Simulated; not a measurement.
# Pd2Ru2As2, r2SCAN with spin-orbit coupling: a self-consistent calculation at fixed positions

Program: an electronic-structure code (development build), plane waves with its own PAW datasets. The cell is a known structure type with other elements put in, then strained and with its atoms displaced. It was generated, and needn't be a real material.

## Input

Lengths are in Å, energies in eV and positions fractional. Keys for the starting density, mixing and convergence are left out.

```yaml
crystal:
  lattice:
    - [3.586656, -0.003173, 0.038878]
    - [-0.003173, 3.725557, -0.094904]
    - [0.067188, -0.164011, 6.077739]
  atoms:
    - { symbol: Pd, position: [0.022408, 0.98946, 0.990202], spin: 1, spin_axis: [0.01105, -0.02697, 0.99958] }
    - { symbol: Pd, position: [0.501743, 0.514477, 0.991815], spin: 1, spin_axis: [0.01105, -0.02697, 0.99958] }
    - { symbol: Ru, position: [0.997936, 0.526264, 0.740562], spin: 2, spin_axis: [0.01105, -0.02697, 0.99958] }
    - { symbol: Ru, position: [0.492124, 0.032321, 0.26245], spin: 2, spin_axis: [0.01105, -0.02697, 0.99958] }
    - { symbol: As, position: [0.958145, 0.486779, 0.359573] }
    - { symbol: As, position: [0.492872, 0.019369, 0.632301] }
kpoints:
  mp_grid: { grid: [5, 5, 3], shift: [0.0, 0.0, 0.5] }
magnetization:
  noncollinear: true
  spin_orbit: true
scf:
  occupations: { method: fermi_dirac }
hamiltonian:
  pseudopotentials: { kind: paw_fr }
  xc: r2scan
basis:
  ecutwfc: 500
```

## Result

- Free energy: -35443.8919 eV per cell, -5907.3153 eV per atom (its zero depends on the PAW datasets)
- Energy extrapolated to zero smearing: -35443.7908 eV per cell
- Valence electrons: 98
- k-points at the start of the run: 75
- Spin: spinor wavefunctions
- Total spin moment of the cell: about (0.0, 0.0, 0.2) μB

Electrons near each atom are the smooth valence density's integral over a sphere (radii in Å: Pd 1.40, Ru 1.40, As 1.40). The spheres may overlap, only waves up to 11 Å⁻¹ are summed, and the values aren't ionic charges. The spin moments are the program's own, under a smooth weight round each atom that overlaps its neighbours', so an atom can show some of a neighbour's spin and they needn't add up to the total.

| Atom | Electrons | Spin moment (x, y, z), μB |
|---|---|---|
| Pd 1 | 18.16 | 0.00, 0.00, 0.02 |
| Pd 2 | 18.12 | 0.00, 0.00, 0.02 |
| Ru 3 | 15.95 | 0.00, 0.00, 0.05 |
| Ru 4 | 15.83 | 0.00, 0.00, 0.04 |
| As 5 | 14.45 | 0.00, 0.00, 0.00 |
| As 6 | 14.49 | 0.00, 0.00, 0.00 |

Long-wave Fourier components of the smooth valence density, as its integral over the cell times exp(-iG·r), in electrons:

| h k l | d, Å | Re | Im |
|---|---|---|---|
| 0 0 1 | 6.071 | 12.6 | 1.37 |
| 0 1 0 | 3.722 | -0.09 | -0.65 |
| 1 0 0 | 3.586 | -0.51 | 0.30 |
| 0 1 -1 | 3.250 | 3.10 | 7.85 |
| 1 0 1 | 3.118 | 2.57 | 2.01 |
| 0 1 1 | 3.101 | -4.06 | -0.78 |
| 1 0 -1 | 3.058 | -1.21 | -7.63 |
| 0 0 2 | 3.035 | 1.16 | 2.91 |
| 1 -1 0 | 2.583 | -13.9 | -7.96 |
| 1 1 0 | 2.581 | -13.6 | -1.59 |
| 1 -1 1 | 2.423 | 30.3 | 2.18 |
| 0 1 -2 | 2.415 | 1.03 | 16.5 |
| 1 1 -1 | 2.393 | 33.1 | -1.39 |
| 1 1 1 | 2.358 | 27.5 | 0.50 |

This state isn't known to be the ground state.
